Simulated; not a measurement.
# MgSnTm, PBE: a self-consistent calculation at fixed positions

Program: an electronic-structure code (development build), plane waves with its own PAW datasets. The cell is a known structure type with other elements put in, at an estimated volume. It was generated, and needn't be a real material.

## Input

Lengths are in Å, energies in eV and positions fractional. Keys for the starting density, mixing and convergence are left out.

```yaml
crystal:
  lattice:
    - [0.0, 3.297422, 3.297422]
    - [3.297422, 0.0, 3.297422]
    - [3.297422, 3.297422, 0.0]
  atoms:
    - { symbol: Mg, position: [0.5, 0.5, 0.5] }
    - { symbol: Sn, position: [0.25, 0.25, 0.25] }
    - { symbol: Tm, position: [0.0, 0.0, 0.0] }
kpoints:
  mp_grid: { grid: [5, 5, 5], shift: [0.0, 0.0, 0.0] }
magnetization:
  spin_polarized: false
scf:
  occupations: { method: fermi_dirac }
  lower_state_search: "off"
hamiltonian:
  pseudopotentials: { kind: paw }
  xc: pbe
basis:
  ecutwfc: 420
```

## Result

- Free energy: -20860.0731 eV per cell, -6953.3577 eV per atom (its zero depends on the PAW datasets)
- Energy extrapolated to zero smearing: -20859.8792 eV per cell
- Valence electrons: 47
- k-points at the start of the run: 10
- Spin: not polarised

Electrons near each atom are the smooth valence density's integral over a sphere (radii in Å: Mg 1.40, Sn 1.40, Tm 1.40). The spheres may overlap, only waves up to 11 Å⁻¹ are summed, and the values aren't ionic charges.

| Atom | Electrons |
|---|---|
| Mg 1 | 9.03 |
| Sn 2 | 12.62 |
| Tm 3 | 21.06 |

Long-wave Fourier components of the smooth valence density, as the integral over the cell of the density times exp(-iG·r), in electrons:

| h k l | d, Å | Re | Im |
|---|---|---|---|
| 0 1 0 | 3.808 | 9.93 | -9.84 |
| 1 0 0 | 3.808 | 9.93 | -9.84 |
| 1 1 1 | 3.808 | 9.93 | 9.84 |
| 0 0 1 | 3.808 | 9.93 | -9.84 |
| 0 1 1 | 3.297 | 15.1 | 0.00 |
| 1 0 1 | 3.297 | 15.1 | 0.00 |
| 1 1 0 | 3.297 | 15.1 | 0.00 |
| 1 1 2 | 2.332 | 25.9 | 0.00 |
| 1 2 1 | 2.332 | 25.9 | 0.00 |
| 1 -1 0 | 2.332 | 25.9 | 0.00 |
| 2 1 1 | 2.332 | 25.9 | 0.00 |
| 0 1 -1 | 2.332 | 25.9 | 0.00 |
| 1 0 -1 | 2.332 | 25.9 | 0.00 |
| 0 2 1 | 1.988 | 5.90 | 5.04 |

This state isn't known to be the ground state. Spin polarisation was switched off, and a magnetic state may lie much lower.
